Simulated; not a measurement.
# VH, a composed functional: a self-consistent calculation at fixed positions

Program: an electronic-structure code (development build), plane waves with its own PAW datasets. The cell is a known structure type with other elements put in, at an estimated volume. It was generated, and needn't be a real material.

## Input

Lengths are in Å, energies in eV and positions fractional. Keys for the starting density, mixing and convergence are left out.

```yaml
crystal:
  lattice:
    - [0.0, 2.187162, 2.187162]
    - [2.187162, 0.0, 2.187162]
    - [2.187162, 2.187162, 0.0]
  atoms:
    - { symbol: V, position: [0.0, 0.0, 0.0] }
    - { symbol: H, position: [0.5, 0.5, 0.5] }
kpoints:
  mp_grid: { grid: [7, 7, 7], shift: [0.0, 0.0, 0.0] }
magnetization:
  spin_polarized: false
scf:
  occupations: { method: fermi_dirac }
  lower_state_search: "off"
hamiltonian:
  pseudopotentials: { kind: paw }
  xc: { exchange: slater, correlation: pbe }
basis:
  ecutwfc: 420
```

## Result

- Free energy: -2850.9953 eV per cell, -1425.4976 eV per atom (its zero depends on the PAW datasets)
- Energy extrapolated to zero smearing: -2850.9599 eV per cell
- Valence electrons: 14
- k-points at the start of the run: 20
- Spin: not polarised

Electrons near each atom are the smooth valence density's integral over a sphere (radii in Å: V 1.40, H 0.66). The spheres may overlap, only waves up to 11 Å⁻¹ are summed, and the values aren't ionic charges.

| Atom | Electrons |
|---|---|
| V 1 | 11.87 |
| H 2 | 0.56 |

Long-wave Fourier components of the smooth valence density, as its integral over the cell times exp(-iG·r), in electrons:

| h k l | d, Å | Re | Im |
|---|---|---|---|
| 0 0 1 | 2.526 | 6.66 | 0.00 |
| 0 1 0 | 2.526 | 6.66 | 0.00 |
| 1 0 0 | 2.526 | 6.66 | 0.00 |
| 1 1 1 | 2.526 | 6.66 | 0.00 |
| 0 1 1 | 2.187 | 6.58 | 0.00 |
| 1 0 1 | 2.187 | 6.58 | 0.00 |
| 1 1 0 | 2.187 | 6.58 | 0.00 |
| 0 1 -1 | 1.547 | 4.19 | 0.00 |
| 1 0 -1 | 1.547 | 4.19 | 0.00 |
| 1 1 2 | 1.547 | 4.19 | 0.00 |
| 1 -1 0 | 1.547 | 4.19 | 0.00 |
| 1 2 1 | 1.547 | 4.19 | 0.00 |
| 2 1 1 | 1.547 | 4.19 | 0.00 |
| 0 1 2 | 1.319 | 2.72 | 0.00 |

This state isn't known to be the ground state.
